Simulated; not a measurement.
# CrC4N4, PBE: a self-consistent calculation at fixed positions

Program: an electronic-structure code (development build), plane waves with its own PAW datasets. The system is an isolated atom, molecule or cluster in a periodic box.

## Input

Lengths are in Å, energies in eV and positions fractional. Keys for the starting density, mixing and convergence are left out.

```yaml
crystal:
  lattice:
    - [14.695825, 0.0, 0.0]
    - [0.0, 14.695825, 0.0]
    - [0.0, 0.0, 14.695825]
  atoms:
    - { symbol: Cr, position: [0.5, 0.5, 0.5] }
    - { symbol: C, position: [0.585215213, 0.585215213, 0.585215213] }
    - { symbol: "N", position: [0.630787768, 0.630787768, 0.630787768] }
    - { symbol: C, position: [0.585215213, 0.414784787, 0.414784787] }
    - { symbol: "N", position: [0.630787768, 0.369212232, 0.369212232] }
    - { symbol: C, position: [0.414784787, 0.585215213, 0.414784787] }
    - { symbol: "N", position: [0.369212232, 0.630787768, 0.369212232] }
    - { symbol: C, position: [0.414784787, 0.414784787, 0.585215213] }
    - { symbol: "N", position: [0.369212232, 0.369212232, 0.630787768] }
kpoints:
  mp_grid: { grid: [1, 1, 1], shift: [0.0, 0.0, 0.0] }
magnetization:
  spin_polarized: false
scf:
  occupations: { method: gaussian, width: 0.015 }
  lower_state_search: "off"
hamiltonian:
  pseudopotentials: { kind: paw }
  xc: pbe
basis:
  ecutwfc: 420
```

## Result

- Free energy: -5906.6092 eV per cell, -656.2899 eV per atom (its zero depends on the PAW datasets)
- Energy extrapolated to zero smearing: -5906.6007 eV per cell
- Valence electrons: 50
- k-points at the start of the run: 1
- Spin: not polarised

Electrons near each atom are the smooth valence density's integral over a sphere (radii in Å: Cr 1.40, C 1.06, N 1.02). The spheres may overlap, only waves up to 11 Å⁻¹ are summed, and the values aren't ionic charges.

| Atom | Electrons |
|---|---|
| Cr 1 | 12.98 |
| C 2 | 4.54 |
| N 3 | 5.16 |
| C 4 | 4.54 |
| N 5 | 5.16 |
| C 6 | 4.54 |
| N 7 | 5.16 |
| C 8 | 4.54 |
| N 9 | 5.16 |

Long-wave Fourier components of the smooth valence density, as its integral over the cell times exp(-iG·r), in electrons:

| h k l | d, Å | Re | Im |
|---|---|---|---|
| 0 0 1 | 14.696 | -40.3 | 0.00 |
| 0 1 0 | 14.696 | -40.3 | 0.00 |
| 1 0 0 | 14.696 | -40.3 | 0.00 |
| 0 1 1 | 10.392 | 33.3 | 0.00 |
| 0 1 -1 | 10.392 | 33.3 | 0.00 |
| 1 0 1 | 10.392 | 33.3 | 0.00 |
| 1 0 -1 | 10.392 | 33.3 | 0.00 |
| 1 1 0 | 10.392 | 33.3 | 0.00 |
| 1 -1 0 | 10.392 | 33.3 | 0.00 |
| 1 1 1 | 8.485 | -28.2 | -9.65 |
| 1 1 -1 | 8.485 | -28.2 | 9.65 |
| 1 -1 1 | 8.485 | -28.2 | 9.65 |
| 1 -1 -1 | 8.485 | -28.2 | -9.65 |
| 0 0 2 | 7.348 | 17.9 | 0.00 |

This state isn't known to be the ground state.
